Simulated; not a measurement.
# GdCo3B2, a composed functional: a self-consistent calculation at fixed positions

Program: an electronic-structure code (development build), plane waves with its own PAW datasets. The cell is a known structure type with other elements put in, at an estimated volume. It was generated, and needn't be a real material.

## Input

Lengths are in Å, energies in eV and positions fractional. Keys for the starting density, mixing and convergence are left out.

```yaml
crystal:
  lattice:
    - [2.613654, 4.526979, 0.0]
    - [-2.613654, 4.526979, 0.0]
    - [0.0, 0.0, 3.270964]
  atoms:
    - { symbol: Gd, position: [0.0, 0.0, 0.0] }
    - { symbol: Co, position: [0.5, 0.5, 0.5] }
    - { symbol: Co, position: [0.5, 0.0, 0.5] }
    - { symbol: Co, position: [0.0, 0.5, 0.5] }
    - { symbol: B, position: [0.3333, 0.3334, 0.0] }
    - { symbol: B, position: [0.6666, 0.6667, 0.0] }
kpoints:
  mp_grid: { grid: [4, 4, 6], shift: [0.0, 0.0, 0.0] }
magnetization:
  spin_polarized: false
scf:
  occupations: { method: fermi_dirac }
  lower_state_search: "off"
hamiltonian:
  pseudopotentials: { kind: paw }
  xc:
    exchange: { pbe: { weight: 1.0, kappa: 0.565, mu: 0.1698 } }
    correlation: pbesol
basis:
  ecutwfc: 420
```

## Result

- Free energy: -24910.5525 eV per cell, -4151.7588 eV per atom (its zero depends on the PAW datasets)
- Energy extrapolated to zero smearing: -24910.0815 eV per cell
- Valence electrons: 75
- k-points at the start of the run: 28
- Spin: not polarised

Electrons near each atom are the smooth valence density's integral over a sphere (radii in Å: Gd 1.40, Co 1.39, B 1.15). The spheres may overlap, only waves up to 11 Å⁻¹ are summed, and the values aren't ionic charges.

| Atom | Electrons |
|---|---|
| Gd 1 | 15.93 |
| Co 2 | 16.86 |
| Co 3 | 16.86 |
| Co 4 | 16.86 |
| B 5 | 2.68 |
| B 6 | 2.68 |

Long-wave Fourier components of the smooth valence density, as its integral over the cell times exp(-iG·r), in electrons:

| h k l | d, Å | Re | Im |
|---|---|---|---|
| 0 1 0 | 4.527 | -3.09 | 0.00 |
| 1 0 0 | 4.527 | -3.09 | 0.00 |
| 1 1 0 | 4.527 | -3.09 | 0.00 |
| 0 0 1 | 3.271 | -25.1 | 0.00 |
| 0 1 1 | 2.651 | 20.1 | 0.00 |
| 0 1 -1 | 2.651 | 20.1 | 0.00 |
| 1 0 1 | 2.651 | 20.1 | 0.00 |
| 1 0 -1 | 2.651 | 20.1 | 0.00 |
| 1 1 1 | 2.651 | 20.1 | 0.00 |
| 1 1 -1 | 2.651 | 20.1 | 0.00 |
| 1 -1 0 | 2.614 | -0.49 | 0.00 |
| 1 2 0 | 2.614 | -0.49 | 0.00 |
| 2 1 0 | 2.614 | -0.49 | 0.00 |
| 0 2 0 | 2.264 | 38.7 | 0.00 |

This state isn't known to be the ground state.
